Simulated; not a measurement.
# O8H8, a composed functional: a self-consistent calculation at fixed positions

Program: an electronic-structure code (development build), plane waves with its own PAW datasets. The cell matches entry 1008189 of the Crystallography Open Database, at 1.046 times its volume per atom.

## Input

Lengths are in Å, energies in eV and positions fractional. Keys for the starting density, mixing and convergence are left out.

```yaml
crystal:
  lattice:
    - [4.121013, 0.0, 0.0]
    - [0.0, 4.121013, 0.0]
    - [0.0, 0.0, 8.120223]
  atoms:
    - { symbol: O, position: [0.0731, 0.167, 0.2213] }
    - { symbol: O, position: [0.333, 0.5731, 0.4713] }
    - { symbol: O, position: [0.9269, 0.833, 0.7213] }
    - { symbol: O, position: [0.667, 0.4269, 0.9713] }
    - { symbol: O, position: [0.5731, 0.333, 0.5287] }
    - { symbol: O, position: [0.833, 0.9269, 0.2787] }
    - { symbol: O, position: [0.4269, 0.667, 0.0287] }
    - { symbol: O, position: [0.167, 0.0731, 0.7787] }
    - { symbol: H, position: [0.9527, 0.2838, 0.1317] }
    - { symbol: H, position: [0.2162, 0.4527, 0.3817] }
    - { symbol: H, position: [0.0473, 0.7162, 0.6317] }
    - { symbol: H, position: [0.7838, 0.5473, 0.8817] }
    - { symbol: H, position: [0.4527, 0.2162, 0.6183] }
    - { symbol: H, position: [0.7162, 0.0473, 0.3683] }
    - { symbol: H, position: [0.5473, 0.7838, 0.1183] }
    - { symbol: H, position: [0.2838, 0.9527, 0.8683] }
kpoints:
  mp_grid: { grid: [5, 5, 3], shift: [0.5, 0.5, 0.0] }
magnetization:
  spin_polarized: false
scf:
  occupations: { method: fermi_dirac }
  lower_state_search: "off"
hamiltonian:
  pseudopotentials: { kind: paw }
  xc:
    exchange: { pbe: { weight: 1.0, kappa: 0.585, mu: 0.2693 } }
    correlation: pbe
basis:
  ecutwfc: 420
```

## Result

- Free energy: -4671.7593 eV per cell, -291.9850 eV per atom (its zero depends on the PAW datasets)
- Energy extrapolated to zero smearing: -4671.7593 eV per cell
- Valence electrons: 56
- k-points at the start of the run: 12
- Spin: not polarised

Electrons near each atom are the smooth valence density's integral over a sphere (radii in Å: O 0.95, H 0.66). The spheres may overlap, only waves up to 11 Å⁻¹ are summed, and the values aren't ionic charges.

| Atom | Electrons |
|---|---|
| O 1 | 5.78 |
| O 2 | 5.78 |
| O 3 | 5.78 |
| O 4 | 5.78 |
| O 5 | 5.78 |
| O 6 | 5.78 |
| O 7 | 5.78 |
| O 8 | 5.78 |
| H 9 | 0.96 |
| H 10 | 0.96 |
| H 11 | 0.96 |
| H 12 | 0.96 |
| H 13 | 0.96 |
| H 14 | 0.96 |
| H 15 | 0.96 |
| H 16 | 0.96 |

Long-wave Fourier components of the smooth valence density, as its integral over the cell times exp(-iG·r), in electrons:

| h k l | d, Å | Re | Im |
|---|---|---|---|
| 0 1 1 | 3.675 | -2.24 | 2.24 |
| 0 1 -1 | 3.675 | 2.24 | 2.24 |
| 1 0 1 | 3.675 | 2.24 | 2.24 |
| 1 0 -1 | 3.675 | -2.24 | 2.24 |
| 1 1 0 | 2.914 | 14.0 | 0.00 |
| 1 -1 0 | 2.914 | 14.0 | 0.00 |
| 0 1 2 | 2.892 | -22.1 | 0.00 |
| 0 1 -2 | 2.892 | -22.1 | 0.00 |
| 1 0 2 | 2.892 | -22.1 | 0.00 |
| 1 0 -2 | 2.892 | -22.1 | 0.00 |
| 1 1 1 | 2.743 | 0.00 | -14.3 |
| 1 1 -1 | 2.743 | 0.00 | -14.3 |
| 1 -1 1 | 2.743 | 14.3 | 0.00 |
| 1 -1 -1 | 2.743 | -14.3 | 0.00 |

This state isn't known to be the ground state.
